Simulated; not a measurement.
# Tl2Au2P2Se6, a composed functional: a self-consistent calculation at fixed positions

Program: an electronic-structure code (development build), plane waves with its own PAW datasets. The cell is strained, with displaced atoms. It was generated, and needn't be a real material.

## Input

Lengths are in Å, energies in eV and positions fractional. Keys for the starting density, mixing and convergence are left out.

```yaml
crystal:
  lattice:
    - [6.036684, 3.49661, -0.078269]
    - [6.170669, -3.725417, -0.003978]
    - [-1.816146, -3.500245, -7.239199]
  atoms:
    - { symbol: Tl, position: [0.036269, 0.282185, 0.781355] }
    - { symbol: Tl, position: [0.947493, 0.716994, 0.246734] }
    - { symbol: Au, position: [0.203363, 0.788648, 0.98419] }
    - { symbol: Au, position: [0.74908, 0.24745, 0.997588] }
    - { symbol: P, position: [0.374523, 0.0464, 0.358755] }
    - { symbol: P, position: [0.603736, 0.968534, 0.656186] }
    - { symbol: Se, position: [0.444091, 0.226634, 0.211268] }
    - { symbol: Se, position: [0.57313, 0.791015, 0.798076] }
    - { symbol: Se, position: [0.974569, 0.805576, 0.674561] }
    - { symbol: Se, position: [0.465592, 0.71019, 0.313782] }
    - { symbol: Se, position: [0.013347, 0.199966, 0.303781] }
    - { symbol: Se, position: [0.45654, 0.338439, 0.64245] }
kpoints:
  mp_grid: { grid: [4, 3, 3], shift: [0.0, 0.0, 0.0] }
magnetization:
  spin_polarized: false
scf:
  occupations: { method: gaussian, width: 0.0163 }
  lower_state_search: "off"
hamiltonian:
  pseudopotentials: { kind: paw }
  xc: { exchange: { slater: 0.72, rpw86: 0.28 }, correlation: pbe }
basis:
  ecutwfc: 420
```

## Result

- Free energy: -81955.7454 eV per cell, -6829.6454 eV per atom (its zero depends on the PAW datasets)
- Energy extrapolated to zero smearing: -81955.7454 eV per cell
- Valence electrons: 170
- k-points at the start of the run: 19
- Spin: not polarised

Electrons near each atom are the smooth valence density's integral over a sphere (radii in Å: Tl 1.40, Au 1.40, P 1.39, Se 1.40). The spheres may overlap, only waves up to 11 Å⁻¹ are summed, and the values aren't ionic charges.

| Atom | Electrons |
|---|---|
| Tl 1 | 11.09 |
| Tl 2 | 11.09 |
| Au 3 | 17.84 |
| Au 4 | 17.78 |
| P 5 | 5.44 |
| P 6 | 5.75 |
| Se 7 | 15.09 |
| Se 8 | 15.43 |
| Se 9 | 15.16 |
| Se 10 | 15.05 |
| Se 11 | 15.36 |
| Se 12 | 14.92 |

Long-wave Fourier components of the smooth valence density, as its integral over the cell times exp(-iG·r), in electrons:

| h k l | d, Å | Re | Im |
|---|---|---|---|
| 0 0 1 | 7.288 | 13.4 | -1.15 |
| 0 1 0 | 6.074 | 11.2 | 0.34 |
| 1 1 0 | 5.917 | 16.7 | 3.40 |
| 1 0 -1 | 5.837 | 16.6 | 2.20 |
| 0 1 1 | 5.460 | -7.87 | -1.05 |
| 1 0 0 | 5.408 | -5.81 | -2.97 |
| 1 1 -1 | 5.263 | 32.7 | -2.67 |
| 0 1 -1 | 4.141 | 14.9 | -0.42 |
| 1 1 1 | 4.128 | 11.1 | -8.04 |
| 1 0 -2 | 4.011 | 0.71 | -2.63 |
| 0 0 2 | 3.644 | -38.7 | 1.90 |
| 1 0 1 | 3.611 | -4.53 | 5.49 |
| 1 -1 -1 | 3.608 | -28.1 | -7.45 |
| 1 2 0 | 3.601 | -0.87 | -4.69 |

This state isn't known to be the ground state.
